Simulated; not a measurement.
# Te3Be9Sb2, r2SCAN: a self-consistent calculation at fixed positions

Program: an electronic-structure code (development build), plane waves with its own PAW datasets. The cell is a known structure type with other elements put in, at an estimated volume, with no exact symmetry. It was generated, and needn't be a real material.

## Input

Lengths are in Å, energies in eV and positions fractional. Keys for the starting density, mixing and convergence are left out.

```yaml
crystal:
  lattice:
    - [2.93650001, 5.35391905, -0.10553787]
    - [-3.06044528, 5.42547904, 0.04455026]
    - [-0.18375224, -0.04310917, 7.61597633]
  atoms:
    - { symbol: Te, position: [0.327105, 0.342912, 0.318305] }
    - { symbol: Te, position: [0.684653, 0.664668, 0.678859] }
    - { symbol: Be, position: [0.369378, 0.844116, 0.321537] }
    - { symbol: Be, position: [0.809332, 0.347518, 0.331262] }
    - { symbol: Be, position: [0.849238, 0.785164, 0.336398] }
    - { symbol: Be, position: [0.201146, 0.135527, 0.670332] }
    - { symbol: Be, position: [0.149789, 0.645432, 0.66929] }
    - { symbol: Be, position: [0.64169, 0.193708, 0.683915] }
    - { symbol: Be, position: [0.479173, 0.530017, 0.991147] }
    - { symbol: Be, position: [0.003942, 0.467514, 0.014628] }
    - { symbol: Be, position: [0.516556, 0.997643, 0.006017] }
    - { symbol: Te, position: [0.011724, 0.986824, 0.011356] }
    - { symbol: Sb, position: [0.339354, 0.327808, 0.815205] }
    - { symbol: Sb, position: [0.657344, 0.655748, 0.176899] }
kpoints:
  mp_grid: { grid: [4, 4, 3], shift: [0.0, 0.5, 0.5] }
magnetization:
  spin_polarized: false
scf:
  occupations: { method: fermi_dirac }
  lower_state_search: "off"
hamiltonian:
  pseudopotentials: { kind: paw }
  xc: r2scan
basis:
  ecutwfc: 500
```

## Result

- Free energy: -34801.0898 eV per cell, -2485.7921 eV per atom (its zero depends on the PAW datasets)
- Energy extrapolated to zero smearing: -34800.9864 eV per cell
- Valence electrons: 96
- k-points at the start of the run: 24
- Spin: not polarised

Electrons near each atom are the smooth valence density's integral over a sphere (radii in Å: Te 1.40, Be 1.31, Sb 1.40). The spheres may overlap, only waves up to 11 Å⁻¹ are summed, and the values aren't ionic charges.

| Atom | Electrons |
|---|---|
| Te 1 | 14.07 |
| Te 2 | 14.07 |
| Be 3 | 2.00 |
| Be 4 | 1.84 |
| Be 5 | 1.69 |
| Be 6 | 1.65 |
| Be 7 | 1.88 |
| Be 8 | 2.00 |
| Be 9 | 1.95 |
| Be 10 | 1.79 |
| Be 11 | 1.89 |
| Te 12 | 14.07 |
| Sb 13 | 14.14 |
| Sb 14 | 14.24 |

Long-wave Fourier components of the smooth valence density, as its integral over the cell times exp(-iG·r), in electrons:

| h k l | d, Å | Re | Im |
|---|---|---|---|
| 0 0 1 | 7.609 | 13.9 | -0.92 |
| 1 1 0 | 5.388 | -12.6 | -0.01 |
| 0 1 0 | 5.290 | -14.0 | 0.89 |
| 1 0 0 | 5.184 | -12.1 | -0.73 |
| 1 1 -1 | 4.423 | 14.2 | 1.96 |
| 0 1 1 | 4.422 | 12.3 | 1.38 |
| 1 0 -1 | 4.384 | 10.5 | -0.78 |
| 1 1 1 | 4.372 | 10.3 | -3.76 |
| 0 1 -1 | 4.269 | 10.3 | 0.17 |
| 1 0 1 | 4.190 | 8.91 | -1.05 |
| 0 0 2 | 3.804 | -17.2 | -2.59 |
| 0 1 2 | 3.145 | 45.9 | 1.16 |
| 1 0 -2 | 3.140 | -3.24 | 1.43 |
| 1 1 -2 | 3.126 | 45.4 | 0.00 |

This state isn't known to be the ground state.
